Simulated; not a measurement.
# F6VZn, r2SCAN with spin-orbit coupling: a self-consistent calculation at fixed positions

Program: an electronic-structure code (development build), plane waves with its own PAW datasets. The cell is a known structure type with other elements put in, then strained and with its atoms displaced. It was generated, and needn't be a real material.

## Input

Lengths are in Å, energies in eV and positions fractional. Keys for the starting density, mixing and convergence are left out.

```yaml
crystal:
  lattice:
    - [4.841545, -0.067064, 0.039453]
    - [-2.478851, 4.339794, 0.031898]
    - [0.075302, -2.815563, 4.52018]
  atoms:
    - { symbol: F, position: [0.214257, 0.81505, 0.758926] }
    - { symbol: F, position: [0.896383, 0.144383, 0.775362] }
    - { symbol: F, position: [0.589945, 0.521079, 0.799817] }
    - { symbol: F, position: [0.788972, 0.142393, 0.193989] }
    - { symbol: F, position: [0.071789, 0.846512, 0.225766] }
    - { symbol: F, position: [0.374149, 0.407321, 0.174006] }
    - { symbol: V, position: [0.996754, 0.968137, 0.975365], spin: 2, spin_axis: [0.01414, -0.52866, 0.84872] }
    - { symbol: Zn, position: [0.477293, 0.988218, 0.530486] }
kpoints:
  mp_grid: { grid: [5, 5, 4], shift: [0.0, 0.0, 0.5] }
magnetization:
  noncollinear: true
  spin_orbit: true
scf:
  occupations: { method: fermi_dirac }
hamiltonian:
  pseudopotentials: { kind: paw_fr }
  xc: r2scan
basis:
  ecutwfc: 500
```

## Result

- Free energy: -11102.5208 eV per cell, -1387.8151 eV per atom (its zero depends on the PAW datasets)
- Energy extrapolated to zero smearing: -11102.5135 eV per cell
- Valence electrons: 67
- k-points at the start of the run: 100
- Spin: spinor wavefunctions
- Total spin moment of the cell: about (0.0, -0.5, 0.8) μB

Electrons near each atom are the smooth valence density's integral over a sphere (radii in Å: F 0.96, V 1.40, Zn 1.40). The spheres may overlap, only waves up to 11 Å⁻¹ are summed, and the values aren't ionic charges. The spin moments are the program's own, under a smooth weight round each atom that overlaps its neighbours', so an atom can show some of a neighbour's spin and they needn't add up to the total.

| Atom | Electrons | Spin moment (x, y, z), μB |
|---|---|---|
| F 1 | 6.83 | 0.00, -0.03, 0.05 |
| F 2 | 6.77 | 0.00, -0.04, 0.07 |
| F 3 | 6.76 | 0.00, -0.05, 0.08 |
| F 4 | 6.77 | 0.00, -0.02, 0.03 |
| F 5 | 6.76 | 0.00, -0.05, 0.09 |
| F 6 | 6.76 | 0.00, -0.07, 0.10 |
| V 7 | 14.72 | 0.01, -0.46, 0.73 |
| Zn 8 | 11.15 | 0.00, 0.00, 0.00 |

Long-wave Fourier components of the smooth valence density, as its integral over the cell times exp(-iG·r), in electrons:

| h k l | d, Å | Re | Im |
|---|---|---|---|
| 0 0 1 | 4.553 | 9.76 | 4.14 |
| 0 1 -1 | 4.077 | 2.91 | -2.54 |
| 1 -1 0 | 4.072 | 4.12 | -2.32 |
| 1 0 0 | 4.018 | 3.98 | -1.16 |
| 0 1 0 | 3.682 | 20.2 | 0.92 |
| 1 -1 1 | 3.624 | 20.6 | -2.32 |
| 1 0 -1 | 3.518 | 17.7 | 4.35 |
| 1 0 1 | 2.677 | 12.5 | 0.15 |
| 1 -1 -1 | 2.663 | 17.4 | 2.65 |
| 0 1 -2 | 2.644 | 13.9 | 3.16 |
| 1 -2 1 | 2.499 | -0.74 | -1.96 |
| 1 1 -1 | 2.439 | 5.04 | 1.69 |
| 2 -1 0 | 2.420 | -3.31 | 1.00 |
| 0 1 1 | 2.333 | -5.41 | -0.43 |

This state isn't known to be the ground state.
